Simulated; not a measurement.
# Pb2F2Br2, r2SCAN: a self-consistent calculation at fixed positions

Program: an electronic-structure code (development build), plane waves with its own PAW datasets. The cell is a known structure type with other elements put in, then strained and with its atoms displaced. It was generated, and needn't be a real material.

## Input

Lengths are in Å, energies in eV and positions fractional. Keys for the starting density, mixing and convergence are left out.

```yaml
crystal:
  lattice:
    - [4.163111, -0.006436, -0.001348]
    - [-0.006436, 4.127417, -0.039339]
    - [-0.002376, -0.069348, 7.39452]
  atoms:
    - { symbol: Pb, position: [0.957628, 0.501864, 0.251393], spin: 0.1667 }
    - { symbol: Pb, position: [0.530155, 0.046542, 0.8004], spin: 0.1667 }
    - { symbol: F, position: [0.971125, 0.497982, 0.657229], spin: 0.1667 }
    - { symbol: F, position: [0.552729, 0.997643, 0.352594], spin: 0.1667 }
    - { symbol: Br, position: [0.029502, 0.009766, 0.995645], spin: 0.1667 }
    - { symbol: Br, position: [0.483237, 0.593093, 0.973824], spin: 0.1667 }
kpoints:
  mp_grid: { grid: [4, 4, 3], shift: [0.0, 0.0, 0.0] }
magnetization:
  spin_polarized: true
scf:
  occupations: { method: fermi_dirac, width: 0.09 }
hamiltonian:
  pseudopotentials: { kind: paw }
  xc: r2scan
basis:
  ecutwfc: 500
total_charge: -1.0
```

## Result

- Free energy: -31034.4594 eV per cell, -5172.4099 eV per atom (its zero depends on the PAW datasets)
- Energy extrapolated to zero smearing: -31034.4332 eV per cell
- Valence electrons: 57
- k-points at the start of the run: 26
- Spin: collinear, with every site's spin moment under 0.01 μB

Electrons near each atom are the smooth valence density's integral over a sphere (radii in Å: Pb 1.40, F 0.96, Br 1.40). The spheres may overlap, only waves up to 11 Å⁻¹ are summed, and the values aren't ionic charges.

| Atom | Electrons |
|---|---|
| Pb 1 | 11.95 |
| Pb 2 | 12.43 |
| F 3 | 6.68 |
| F 4 | 6.66 |
| Br 5 | 6.64 |
| Br 6 | 6.76 |

Long-wave Fourier components of the smooth valence density, as its integral over the cell times exp(-iG·r), in electrons:

| h k l | d, Å | Re | Im |
|---|---|---|---|
| 0 0 1 | 7.394 | 7.75 | 0.84 |
| 1 0 0 | 4.163 | -0.08 | 6.28 |
| 0 1 0 | 4.127 | 0.27 | -0.54 |
| 0 0 2 | 3.697 | -12.6 | 7.08 |
| 0 1 -1 | 3.633 | 0.69 | -5.54 |
| 1 0 -1 | 3.629 | -4.02 | 5.36 |
| 1 0 1 | 3.627 | -1.11 | -10.0 |
| 0 1 1 | 3.575 | 5.31 | 7.44 |
| 1 -1 0 | 2.935 | -20.0 | -0.38 |
| 1 1 0 | 2.926 | -19.0 | 0.27 |
| 0 1 -2 | 2.780 | 2.12 | -10.5 |
| 1 0 -2 | 2.765 | -0.25 | 9.83 |
| 1 0 2 | 2.763 | -3.11 | -18.5 |
| 1 -1 1 | 2.740 | 8.82 | 0.51 |

This state isn't known to be the ground state.
